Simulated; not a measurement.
# H8O4F4, r2SCAN: a self-consistent calculation at fixed positions

Program: an electronic-structure code (development build), plane waves with its own PAW datasets. The cell is a known structure type with other elements put in, at an estimated volume, with no exact symmetry. It was generated, and needn't be a real material.

## Input

Lengths are in Å, energies in eV and positions fractional. Keys for the starting density, mixing and convergence are left out.

```yaml
crystal:
  lattice:
    - [9.3275174, -0.26137254, 0.09105572]
    - [-0.0795382, 2.74011601, -0.04923332]
    - [0.04198947, -0.07460527, 4.15844746]
  atoms:
    - { symbol: H, position: [0.138919, 0.746367, 0.536919] }
    - { symbol: H, position: [0.362817, 0.25057, 0.026186] }
    - { symbol: H, position: [0.638066, 0.741164, 0.964339] }
    - { symbol: H, position: [0.861171, 0.260099, 0.465656] }
    - { symbol: O, position: [0.450085, 0.758297, 0.78808] }
    - { symbol: O, position: [0.052793, 0.240287, 0.288714] }
    - { symbol: O, position: [0.947727, 0.739621, 0.714532] }
    - { symbol: O, position: [0.552366, 0.251515, 0.21755] }
    - { symbol: H, position: [0.939699, 0.744374, 0.898343] }
    - { symbol: H, position: [0.560841, 0.236334, 0.405095] }
    - { symbol: H, position: [0.433959, 0.749357, 0.596464] }
    - { symbol: H, position: [0.063386, 0.251257, 0.097474] }
    - { symbol: F, position: [0.204924, 0.25061, 0.779007] }
    - { symbol: F, position: [0.295712, 0.759781, 0.279586] }
    - { symbol: F, position: [0.702887, 0.247497, 0.733886] }
    - { symbol: F, position: [0.796438, 0.749498, 0.226232] }
kpoints:
  mp_grid: { grid: [2, 7, 4], shift: [0.5, 0.0, 0.0] }
magnetization:
  spin_polarized: false
scf:
  occupations: { method: fermi_dirac }
  lower_state_search: "off"
hamiltonian:
  pseudopotentials: { kind: paw }
  xc: r2scan
basis:
  ecutwfc: 500
```

## Result

- Free energy: -5612.6553 eV per cell, -350.7910 eV per atom (its zero depends on the PAW datasets)
- Energy extrapolated to zero smearing: -5612.4515 eV per cell
- Valence electrons: 60
- k-points at the start of the run: 28
- Spin: not polarised

Electrons near each atom are the smooth valence density's integral over a sphere (radii in Å: H 0.66, O 0.95, F 0.96). The spheres may overlap, only waves up to 11 Å⁻¹ are summed, and the values aren't ionic charges.

| Atom | Electrons |
|---|---|
| H 1 | 0.28 |
| H 2 | 0.27 |
| H 3 | 0.27 |
| H 4 | 0.28 |
| O 5 | 5.76 |
| O 6 | 5.76 |
| O 7 | 5.80 |
| O 8 | 5.77 |
| H 9 | 1.75 |
| H 10 | 1.65 |
| H 11 | 1.56 |
| H 12 | 1.61 |
| F 13 | 6.56 |
| F 14 | 6.56 |
| F 15 | 6.56 |
| F 16 | 6.56 |

Long-wave Fourier components of the smooth valence density, as its integral over the cell times exp(-iG·r), in electrons:

| h k l | d, Å | Re | Im |
|---|---|---|---|
| 1 0 0 | 9.315 | -0.09 | -0.01 |
| 2 0 0 | 4.657 | -2.88 | -0.14 |
| 0 0 1 | 4.156 | 0.14 | 0.10 |
| 1 0 1 | 3.821 | -2.79 | 0.21 |
| 1 0 -1 | 3.770 | -2.64 | 0.36 |
| 2 0 1 | 3.130 | 0.51 | -0.16 |
| 3 0 0 | 3.105 | -0.09 | 0.30 |
| 2 0 -1 | 3.073 | -1.04 | -0.29 |
| 0 1 0 | 2.736 | 0.49 | 0.00 |
| 1 -1 0 | 2.666 | -0.27 | -0.58 |
| 1 1 0 | 2.586 | -0.42 | -0.36 |
| 3 0 1 | 2.510 | -2.99 | 0.02 |
| 3 0 -1 | 2.466 | -2.61 | -0.39 |
| 2 -1 0 | 2.419 | 19.3 | -0.15 |

This state isn't known to be the ground state.
